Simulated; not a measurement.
# Bi2O4BrLu, r2SCANh: a self-consistent calculation at fixed positions

Program: an electronic-structure code (development build), plane waves with its own PAW datasets. The cell is a known structure type with other elements put in, at an estimated volume. It was generated, and needn't be a real material.

## Input

Lengths are in Å, energies in eV and positions fractional. Keys for the starting density, mixing and convergence are left out.

```yaml
crystal:
  lattice:
    - [3.817745, 0.0, 0.0]
    - [0.0, 3.817745, 0.0]
    - [0.0, 0.0, 9.042392]
  atoms:
    - { symbol: Bi, position: [0.5, 0.5, 0.7285] }
    - { symbol: Bi, position: [0.5, 0.5, 0.2715] }
    - { symbol: O, position: [0.5, 0.0, 0.85] }
    - { symbol: O, position: [0.0, 0.5, 0.85] }
    - { symbol: O, position: [0.5, 0.0, 0.15] }
    - { symbol: O, position: [0.0, 0.5, 0.15] }
    - { symbol: Br, position: [0.0, 0.0, 0.5] }
    - { symbol: Lu, position: [0.0, 0.0, 0.0] }
kpoints:
  mp_grid: { grid: [3, 3, 1], shift: [0, 0, 0] }
magnetization:
  spin_polarized: false
scf:
  occupations: { method: cold, width: 0.0651 }
hamiltonian:
  pseudopotentials: { kind: paw }
  xc: r2scanh
basis:
  ecutwfc: 500
```

## Result

The hybrid ran on the mesh above. Its free energy and density were then corrected to a 5×5×2 mesh, by adding the change that an r2SCAN run showed between the two meshes.

- Free energy: -44634.8630 eV per cell, -5579.3579 eV per atom (its zero depends on the PAW datasets)
- Valence electrons: 86
- k-points at the start of the run: 3
- Spin: not polarised

Electrons near each atom are the smooth valence density's integral over a sphere (radii in Å: Bi 1.40, O 0.95, Br 1.40, Lu 1.40). The spheres may overlap, only waves up to 11 Å⁻¹ are summed, and the values aren't ionic charges.

| Atom | Electrons |
|---|---|
| Bi 1 | 12.77 |
| Bi 2 | 12.77 |
| O 3 | 5.77 |
| O 4 | 5.77 |
| O 5 | 5.77 |
| O 6 | 5.77 |
| Br 7 | 6.14 |
| Lu 8 | 22.91 |

Long-wave Fourier components of the smooth valence density, as its integral over the cell times exp(-iG·r), in electrons:

| h k l | d, Å | Re | Im |
|---|---|---|---|
| 0 0 1 | 9.042 | 27.3 | 0.00 |
| 0 0 2 | 4.521 | -2.01 | 0.00 |
| 0 1 0 | 3.818 | 4.22 | 0.00 |
| 1 0 0 | 3.818 | 4.22 | 0.00 |
| 0 1 1 | 3.517 | 17.5 | 0.00 |
| 0 1 -1 | 3.517 | 17.5 | 0.00 |
| 1 0 1 | 3.517 | 17.5 | 0.00 |
| 1 0 -1 | 3.517 | 17.5 | 0.00 |
| 0 0 3 | 3.014 | 3.25 | 0.00 |
| 0 1 2 | 2.917 | 34.3 | 0.00 |
| 0 1 -2 | 2.917 | 34.3 | 0.00 |
| 1 0 2 | 2.917 | 34.3 | 0.00 |
| 1 0 -2 | 2.917 | 34.3 | 0.00 |
| 1 1 0 | 2.700 | 15.4 | 0.00 |

This state isn't known to be the ground state.
